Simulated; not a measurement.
# Sn4As2Nb9Sc, r2SCAN: a self-consistent calculation at fixed positions

Program: an electronic-structure code (development build), plane waves with its own PAW datasets. The cell is a crystal's, with a point defect. It was generated, and needn't be a real material.

## Input

Lengths are in Å, energies in eV and positions fractional. Keys for the starting density, mixing and convergence are left out.

```yaml
crystal:
  lattice:
    - [-0.026383, -0.139264, 5.343961]
    - [5.473695, -5.471464, 2.787391]
    - [5.353899, 5.325285, -2.841338]
  atoms:
    - { symbol: Sn, position: [0.641302, 0.519533, 0.839239] }
    - { symbol: Sn, position: [0.119024, 0.191817, 0.485752] }
    - { symbol: Sn, position: [0.315565, 0.500384, 0.159485] }
    - { symbol: Sn, position: [0.817583, 0.837185, 0.51729] }
    - { symbol: As, position: [0.248774, 0.981984, 0.009201] }
    - { symbol: As, position: [0.757082, 0.986472, 0.990123] }
    - { symbol: Nb, position: [0.73107, 0.50712, 0.490865] }
    - { symbol: Nb, position: [0.274336, 0.504476, 0.500599] }
    - { symbol: Nb, position: [0.240598, 0.84095, 0.295896] }
    - { symbol: Sc, position: [0.059483, 0.706877, 0.852856] }
    - { symbol: Nb, position: [0.777917, 0.157603, 0.697089] }
    - { symbol: Nb, position: [0.926618, 0.295654, 0.161023] }
    - { symbol: Nb, position: [0.290349, 0.289444, 0.864764] }
    - { symbol: Nb, position: [0.421027, 0.880633, 0.699009] }
    - { symbol: Nb, position: [0.733894, 0.692586, 0.146635] }
    - { symbol: Nb, position: [0.542007, 0.170219, 0.283581] }
kpoints:
  mp_grid: { grid: [4, 3, 3], shift: [0.5, 0.5, 0.0] }
magnetization:
  spin_polarized: false
scf:
  occupations: { method: fermi_dirac, width: 0.0304 }
  lower_state_search: "off"
hamiltonian:
  pseudopotentials: { kind: paw }
  xc: r2scan
basis:
  ecutwfc: 500
```

## Result

- Free energy: -77100.2507 eV per cell, -4818.7657 eV per atom (its zero depends on the PAW datasets)
- Energy extrapolated to zero smearing: -77100.2377 eV per cell
- Valence electrons: 214
- k-points at the start of the run: 18
- Spin: not polarised

Electrons near each atom are the smooth valence density's integral over a sphere (radii in Å: Sn 1.40, As 1.40, Nb 1.40, Sc 1.40). The spheres may overlap, only waves up to 11 Å⁻¹ are summed, and the values aren't ionic charges.

| Atom | Electrons |
|---|---|
| Sn 1 | 12.58 |
| Sn 2 | 12.66 |
| Sn 3 | 12.70 |
| Sn 4 | 12.56 |
| As 5 | 14.32 |
| As 6 | 14.35 |
| Nb 7 | 11.50 |
| Nb 8 | 11.45 |
| Nb 9 | 11.22 |
| Sc 10 | 9.74 |
| Nb 11 | 11.16 |
| Nb 12 | 11.31 |
| Nb 13 | 11.17 |
| Nb 14 | 11.24 |
| Nb 15 | 11.26 |
| Nb 16 | 11.25 |

Long-wave Fourier components of the smooth valence density, as its integral over the cell times exp(-iG·r), in electrons:

| h k l | d, Å | Re | Im |
|---|---|---|---|
| 0 1 0 | 7.696 | 4.06 | -0.01 |
| 0 0 1 | 7.487 | 6.46 | -3.19 |
| 0 1 1 | 5.412 | 8.09 | 7.62 |
| 0 1 -1 | 5.322 | 12.6 | -2.17 |
| 1 1 -1 | 4.876 | 0.48 | 3.19 |
| 1 0 -1 | 4.809 | 4.85 | -0.51 |
| 1 1 0 | 4.767 | 0.77 | -1.95 |
| 1 0 0 | 4.673 | -3.25 | 0.28 |
| 0 2 0 | 3.848 | 8.54 | 3.45 |
| 0 0 2 | 3.743 | 13.0 | -1.71 |
| 1 2 -1 | 3.660 | 11.9 | 5.54 |
| 1 1 -2 | 3.632 | -6.72 | -0.23 |
| 1 2 0 | 3.627 | -7.96 | -2.53 |
| 1 0 -2 | 3.618 | 7.42 | 4.56 |

This state isn't known to be the ground state.
